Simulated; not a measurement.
# GeS4SrLi2, PBE: a self-consistent calculation at fixed positions

Program: an electronic-structure code (development build), plane waves with its own PAW datasets. The cell is strained, with displaced atoms. It was generated, and needn't be a real material.

## Input

Lengths are in Å, energies in eV and positions fractional. Keys for the starting density, mixing and convergence are left out.

```yaml
crystal:
  lattice:
    - [-3.252911, 3.221545, 3.995598]
    - [3.05997, -3.221494, 3.832709]
    - [3.342573, 3.311157, -3.995555]
  atoms:
    - { symbol: Ge, position: [0.484334, 0.502934, 0.01229] }
    - { symbol: S, position: [0.121881, 0.487868, 0.975253] }
    - { symbol: S, position: [0.457925, 0.543, 0.676589] }
    - { symbol: S, position: [0.591422, 0.1217, 0.016523] }
    - { symbol: S, position: [0.862251, 0.844804, 0.350586] }
    - { symbol: Sr, position: [0.016799, 0.041736, 0.046739] }
    - { symbol: Li, position: [0.69755, 0.189784, 0.468421] }
    - { symbol: Li, position: [0.257421, 0.762928, 0.518645] }
kpoints:
  mp_grid: { grid: [4, 4, 4], shift: [0.5, 0.5, 0.0] }
magnetization:
  spin_polarized: false
scf:
  occupations: { method: fermi_dirac, width: 0.0183 }
  lower_state_search: "off"
hamiltonian:
  pseudopotentials: { kind: paw }
  xc: pbe
basis:
  ecutwfc: 420
```

## Result

- Free energy: -11864.7162 eV per cell, -1483.0895 eV per atom (its zero depends on the PAW datasets)
- Energy extrapolated to zero smearing: -11864.7162 eV per cell
- Valence electrons: 54
- k-points at the start of the run: 32
- Spin: not polarised

Electrons near each atom are the smooth valence density's integral over a sphere (radii in Å: Ge 1.40, S 1.32, Sr 1.40, Li 1.40). The spheres may overlap, only waves up to 11 Å⁻¹ are summed, and the values aren't ionic charges.

| Atom | Electrons |
|---|---|
| Ge 1 | 13.59 |
| S 2 | 5.50 |
| S 3 | 5.53 |
| S 4 | 5.40 |
| S 5 | 5.50 |
| Sr 6 | 8.08 |
| Li 7 | 2.76 |
| Li 8 | 3.08 |

Long-wave Fourier components of the smooth valence density, as its integral over the cell times exp(-iG·r), in electrons:

| h k l | d, Å | Re | Im |
|---|---|---|---|
| 1 0 -1 | 5.077 | -9.62 | 2.64 |
| 1 0 0 | 5.016 | -7.48 | -0.41 |
| 0 1 -1 | 5.010 | -7.39 | 0.24 |
| 0 1 0 | 4.833 | -7.00 | 0.00 |
| 0 0 1 | 4.634 | 17.7 | -2.45 |
| 1 -1 0 | 4.507 | 14.4 | 6.53 |
| 1 1 -1 | 3.910 | 4.86 | 0.25 |
| 1 -1 1 | 3.265 | 8.79 | 0.88 |
| 1 -1 -1 | 3.197 | 12.2 | 5.12 |
| 1 1 -2 | 3.042 | 16.1 | 11.0 |
| 2 0 -1 | 3.008 | 16.7 | -5.86 |
| 1 1 0 | 2.938 | 16.2 | 6.86 |
| 0 2 -1 | 2.902 | 16.5 | -5.87 |
| 0 1 -2 | 2.773 | -3.43 | -4.65 |

This state isn't known to be the ground state.
